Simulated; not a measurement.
# Pr2Fe4, PBEsol: a self-consistent calculation at fixed positions

Program: an electronic-structure code (development build), plane waves with its own PAW datasets. The cell matches entry 1523021 of the Crystallography Open Database, at 0.999 times its volume per atom.

## Input

Lengths are in Å, energies in eV and positions fractional. Keys for the starting density, mixing and convergence are left out.

```yaml
crystal:
  lattice:
    - [0.0, 3.85401688, 3.85401688]
    - [3.85401688, 0.0, 3.85401688]
    - [3.85401688, 3.85401688, 0.0]
  atoms:
    - { symbol: Pr, position: [0.0, 0.0, 0.0], spin: 2.0 }
    - { symbol: Pr, position: [0.25, 0.25, 0.25], spin: 2.0 }
    - { symbol: Fe, position: [0.625, 0.625, 0.625], spin: 4.0 }
    - { symbol: Fe, position: [0.125, 0.625, 0.625], spin: 4.0 }
    - { symbol: Fe, position: [0.625, 0.625, 0.125], spin: 4.0 }
    - { symbol: Fe, position: [0.625, 0.125, 0.625], spin: 4.0 }
kpoints:
  mp_grid: { grid: [4, 4, 4], shift: [0.0, 0.0, 0.0] }
magnetization:
  spin_polarized: true
scf:
  occupations: { method: fermi_dirac }
  lower_state_search: "off"
hamiltonian:
  pseudopotentials: { kind: paw }
  xc: pbesol
basis:
  ecutwfc: 420
```

## Result

- Free energy: -31477.6366 eV per cell, -5246.2728 eV per atom (its zero depends on the PAW datasets)
- Energy extrapolated to zero smearing: -31477.3366 eV per cell
- Valence electrons: 90
- k-points at the start of the run: 8
- Spin: collinear
- Total spin moment of the cell: about 3.6 μB

Electrons near each atom are the smooth valence density's integral over a sphere (radii in Å: Pr 1.40, Fe 1.40). The spheres may overlap, only waves up to 11 Å⁻¹ are summed, and the values aren't ionic charges. The spin moments are the program's own, from other spheres that don't overlap.

| Atom | Electrons | Spin moment, μB |
|---|---|---|
| Pr 1 | 10.52 | -2.45 |
| Pr 2 | 10.52 | -2.45 |
| Fe 3 | 15.42 | 2.43 |
| Fe 4 | 15.42 | 2.43 |
| Fe 5 | 15.42 | 2.43 |
| Fe 6 | 15.42 | 2.43 |

Long-wave Fourier components of the smooth valence density, as its integral over the cell times exp(-iG·r), in electrons:

| h k l | d, Å | Re | Im |
|---|---|---|---|
| 0 0 1 | 4.450 | -10.6 | 10.6 |
| 0 1 0 | 4.450 | -10.6 | 10.6 |
| 1 0 0 | 4.450 | -10.6 | 10.6 |
| 1 1 1 | 4.450 | -10.6 | -10.6 |
| 0 1 -1 | 2.725 | 9.64 | 0.00 |
| 1 0 -1 | 2.725 | 9.64 | 0.00 |
| 1 1 2 | 2.725 | 9.64 | 0.00 |
| 1 2 1 | 2.725 | 9.64 | 0.00 |
| 1 -1 0 | 2.725 | 9.64 | 0.00 |
| 2 1 1 | 2.725 | 9.64 | 0.00 |
| 0 1 2 | 2.324 | 17.1 | 17.1 |
| 0 2 1 | 2.324 | 17.1 | 17.1 |
| 1 0 2 | 2.324 | 17.1 | 17.1 |
| 1 1 -1 | 2.324 | 17.1 | -17.1 |

This state isn't known to be the ground state. An open f shell has many self-consistent states, and a run often ends in a higher one.
